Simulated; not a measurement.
# S4Au2Cs9, r2SCAN: a self-consistent calculation at fixed positions

Program: an electronic-structure code (development build), plane waves with its own PAW datasets. The system is an isolated atom, molecule or cluster in a periodic box.

## Input

Lengths are in Å, energies in eV and positions fractional. Keys for the starting density, mixing and convergence are left out.

```yaml
crystal:
  lattice:
    - [18.423059, 0.0, 0.0]
    - [0.0, 21.323278, 0.0]
    - [0.0, 0.0, 15.741092]
  atoms:
    - { symbol: S, position: [0.545207683, 0.509055206, 0.514610326] }
    - { symbol: Au, position: [0.629064567, 0.487970088, 0.624789395] }
    - { symbol: Cs, position: [0.720811547, 0.500174872, 0.405469933] }
    - { symbol: Cs, position: [0.554076873, 0.36389816, 0.364069851] }
    - { symbol: Cs, position: [0.593929325, 0.669725144, 0.417488118] }
    - { symbol: S, position: [0.712405456, 0.469343736, 0.721838416] }
    - { symbol: Cs, position: [0.398766255, 0.541101261, 0.373985992] }
    - { symbol: Cs, position: [0.772434813, 0.803386378, 0.459347828] }
    - { symbol: Cs, position: [0.278490988, 0.709776443, 0.388708569] }
    - { symbol: Au, position: [0.654213869, 0.640604543, 0.647028832] }
    - { symbol: Cs, position: [0.227565187, 0.407714841, 0.3325866] }
    - { symbol: S, position: [0.549860745, 0.643916724, 0.733662263] }
    - { symbol: Cs, position: [0.352637077, 0.238849183, 0.319517788] }
    - { symbol: Cs, position: [0.673803012, 0.196613622, 0.345707607] }
    - { symbol: S, position: [0.564573947, 0.531142375, 0.266337737] }
kpoints:
  mp_grid: { grid: [1, 1, 1], shift: [0.0, 0.0, 0.0] }
magnetization:
  spin_polarized: true
scf:
  occupations: { method: fermi_dirac }
hamiltonian:
  pseudopotentials: { kind: paw }
  xc: r2scan
basis:
  ecutwfc: 500
```

## Result

- Free energy: -81120.0225 eV per cell, -5408.0015 eV per atom (its zero depends on the PAW datasets)
- Energy extrapolated to zero smearing: -81119.6687 eV per cell
- Valence electrons: 143
- k-points at the start of the run: 1
- Spin: collinear, with every site's spin moment under 0.01 μB

Electrons near each atom are the smooth valence density's integral over a sphere (radii in Å: S 1.32, Au 1.40, Cs 1.40). The spheres may overlap, only waves up to 11 Å⁻¹ are summed, and the values aren't ionic charges.

| Atom | Electrons |
|---|---|
| S 1 | 5.20 |
| Au 2 | 17.92 |
| Cs 3 | 6.67 |
| Cs 4 | 6.66 |
| Cs 5 | 6.66 |
| S 6 | 5.23 |
| Cs 7 | 6.67 |
| Cs 8 | 6.65 |
| Cs 9 | 6.65 |
| Au 10 | 17.71 |
| Cs 11 | 6.65 |
| S 12 | 5.06 |
| Cs 13 | 6.65 |
| Cs 14 | 6.65 |
| S 15 | 5.06 |

Long-wave Fourier components of the smooth valence density, as its integral over the cell times exp(-iG·r), in electrons:

| h k l | d, Å | Re | Im |
|---|---|---|---|
| 0 1 0 | 21.323 | -83.0 | 16.6 |
| 1 0 0 | 18.423 | -74.6 | 44.4 |
| 0 0 1 | 15.741 | -85.3 | -15.7 |
| 1 1 0 | 13.941 | 34.0 | -35.1 |
| 1 -1 0 | 13.941 | 67.2 | -21.0 |
| 0 1 1 | 12.664 | 24.7 | -21.7 |
| 0 1 -1 | 12.664 | 71.1 | -8.78 |
| 1 0 1 | 11.968 | 10.9 | -26.9 |
| 1 0 -1 | 11.968 | 74.5 | -31.9 |
| 0 2 0 | 10.662 | 15.7 | -22.4 |
| 1 1 1 | 10.436 | 22.0 | 16.9 |
| 1 1 -1 | 10.436 | -62.6 | 22.2 |
| 1 -1 1 | 10.436 | -28.5 | 25.1 |
| 1 -1 -1 | 10.436 | -52.4 | -0.89 |

This state isn't known to be the ground state.
